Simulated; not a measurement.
# Se2Ti, PBE: a self-consistent calculation at fixed positions

Program: an electronic-structure code (development build), plane waves with its own PAW datasets. The cell is a crystal's, with a point defect. It was generated, and needn't be a real material.

## Input

Lengths are in Å, energies in eV and positions fractional. Keys for the starting density, mixing and convergence are left out.

```yaml
crystal:
  lattice:
    - [3.509779, -0.013523, -0.019933]
    - [-1.766601, 3.146022, -0.017987]
    - [-0.033845, -0.054806, 5.882861]
  atoms:
    - { symbol: Se, position: [0.013209, 0.019134, 0.009126] }
    - { symbol: Ti, position: [0.362814, 0.661128, 0.259969] }
    - { symbol: Se, position: [0.657429, 0.317597, 0.722608] }
kpoints:
  mp_grid: { grid: [6, 6, 3], shift: [0.5, 0.5, 0.0] }
magnetization:
  spin_polarized: false
scf:
  occupations: { method: fermi_dirac }
  lower_state_search: "off"
hamiltonian:
  pseudopotentials: { kind: paw }
  xc: pbe
basis:
  ecutwfc: 420
```

## Result

- Free energy: -13437.4201 eV per cell, -4479.1400 eV per atom (its zero depends on the PAW datasets)
- Energy extrapolated to zero smearing: -13437.3676 eV per cell
- Valence electrons: 44
- k-points at the start of the run: 54
- Spin: not polarised

Electrons near each atom are the smooth valence density's integral over a sphere (radii in Å: Se 1.40, Ti 1.40). The spheres may overlap, only waves up to 11 Å⁻¹ are summed, and the values aren't ionic charges.

| Atom | Electrons |
|---|---|
| Se 1 | 15.25 |
| Ti 2 | 10.72 |
| Se 3 | 14.86 |

Long-wave Fourier components of the smooth valence density, as its integral over the cell times exp(-iG·r), in electrons:

| h k l | d, Å | Re | Im |
|---|---|---|---|
| 0 0 1 | 5.882 | 11.1 | 3.03 |
| 0 1 0 | 3.139 | 2.54 | -5.15 |
| 1 -1 0 | 3.074 | 2.94 | -1.85 |
| 1 0 0 | 3.053 | 0.15 | 2.69 |
| 0 0 2 | 2.941 | -6.53 | -4.24 |
| 0 1 -1 | 2.790 | -3.76 | 1.26 |
| 0 1 1 | 2.748 | 25.8 | -1.14 |
| 1 0 -1 | 2.731 | 24.8 | -0.24 |
| 1 -1 -1 | 2.725 | -3.65 | 5.50 |
| 1 -1 1 | 2.723 | 26.0 | -2.47 |
| 1 0 1 | 2.689 | -2.11 | -3.76 |
| 0 1 -2 | 2.166 | 17.6 | 1.87 |
| 1 0 -2 | 2.139 | 13.3 | -3.35 |
| 0 1 2 | 2.127 | 11.0 | 1.44 |

This state isn't known to be the ground state.
